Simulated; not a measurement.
# Ni2F4, a composed functional: a self-consistent calculation at fixed positions

Program: an electronic-structure code (development build), plane waves with its own PAW datasets. The cell matches entry 9007538 of the Crystallography Open Database, at 0.962 times its volume per atom.

## Input

Lengths are in Å, energies in eV and positions fractional. Keys for the starting density, mixing and convergence are left out.

```yaml
crystal:
  lattice:
    - [4.59083026, 0.0, 0.0]
    - [0.0, 4.59083026, 0.0]
    - [0.0, 0.0, 3.0446906]
  atoms:
    - { symbol: Ni, position: [0.0, 0.0, 0.0], spin: 2.0 }
    - { symbol: Ni, position: [0.5, 0.5, 0.5], spin: -2.0 }
    - { symbol: F, position: [0.3012, 0.3012, 0.0] }
    - { symbol: F, position: [0.1988, 0.8012, 0.5] }
    - { symbol: F, position: [0.6988, 0.6988, 0.0] }
    - { symbol: F, position: [0.8012, 0.1988, 0.5] }
kpoints:
  mp_grid: { grid: [2, 2, 4], shift: [0, 0, 0] }
magnetization:
  spin_polarized: true
scf:
  occupations: { method: cold, width: 0.1825 }
hamiltonian:
  pseudopotentials: { kind: paw }
  xc:
    exchange: pbe
    correlation: pbe
    exx: { coeff: 0.413, omega: 0.173 }
basis:
  ecutwfc: 420
```

## Result

The hybrid ran on the mesh above. Its free energy and density were then corrected to a 4×4×6 mesh, by adding the change that a PBE run showed between the two meshes.

- Free energy: -14911.2855 eV per cell, -2485.2142 eV per atom (its zero depends on the PAW datasets)
- Valence electrons: 64
- k-points at the start of the run: 9
- Spin: collinear
- Total spin moment of the cell: about 0.0 μB

Electrons near each atom are the smooth valence density's integral over a sphere (radii in Å: Ni 1.38, F 0.96). The spheres may overlap, only waves up to 11 Å⁻¹ are summed, and the values aren't ionic charges. The spin moments are the program's own, from other spheres that don't overlap.

| Atom | Electrons | Spin moment, μB |
|---|---|---|
| Ni 1 | 17.68 | 1.79 |
| Ni 2 | 17.68 | -1.79 |
| F 3 | 6.82 | -0.03 |
| F 4 | 6.82 | 0.03 |
| F 5 | 6.82 | -0.03 |
| F 6 | 6.82 | 0.03 |

Long-wave Fourier components of the smooth valence density, as its integral over the cell times exp(-iG·r), in electrons:

| h k l | d, Å | Re | Im |
|---|---|---|---|
| 1 1 0 | 3.246 | 29.9 | 0.00 |
| 1 -1 0 | 3.246 | 29.9 | 0.00 |
| 0 1 1 | 2.537 | 18.4 | 0.00 |
| 0 1 -1 | 2.537 | 18.4 | 0.00 |
| 1 0 1 | 2.537 | 18.4 | 0.00 |
| 1 0 -1 | 2.537 | 18.4 | 0.00 |
| 0 2 0 | 2.295 | 8.58 | 0.00 |
| 2 0 0 | 2.295 | 8.58 | 0.00 |
| 1 1 1 | 2.221 | -16.1 | 0.00 |
| 1 1 -1 | 2.221 | -16.1 | 0.00 |
| 1 -1 1 | 2.221 | 16.1 | 0.00 |
| 1 -1 -1 | 2.221 | 16.1 | 0.00 |
| 1 2 0 | 2.053 | 9.43 | 0.00 |
| 1 -2 0 | 2.053 | -9.43 | 0.00 |

This state isn't known to be the ground state.
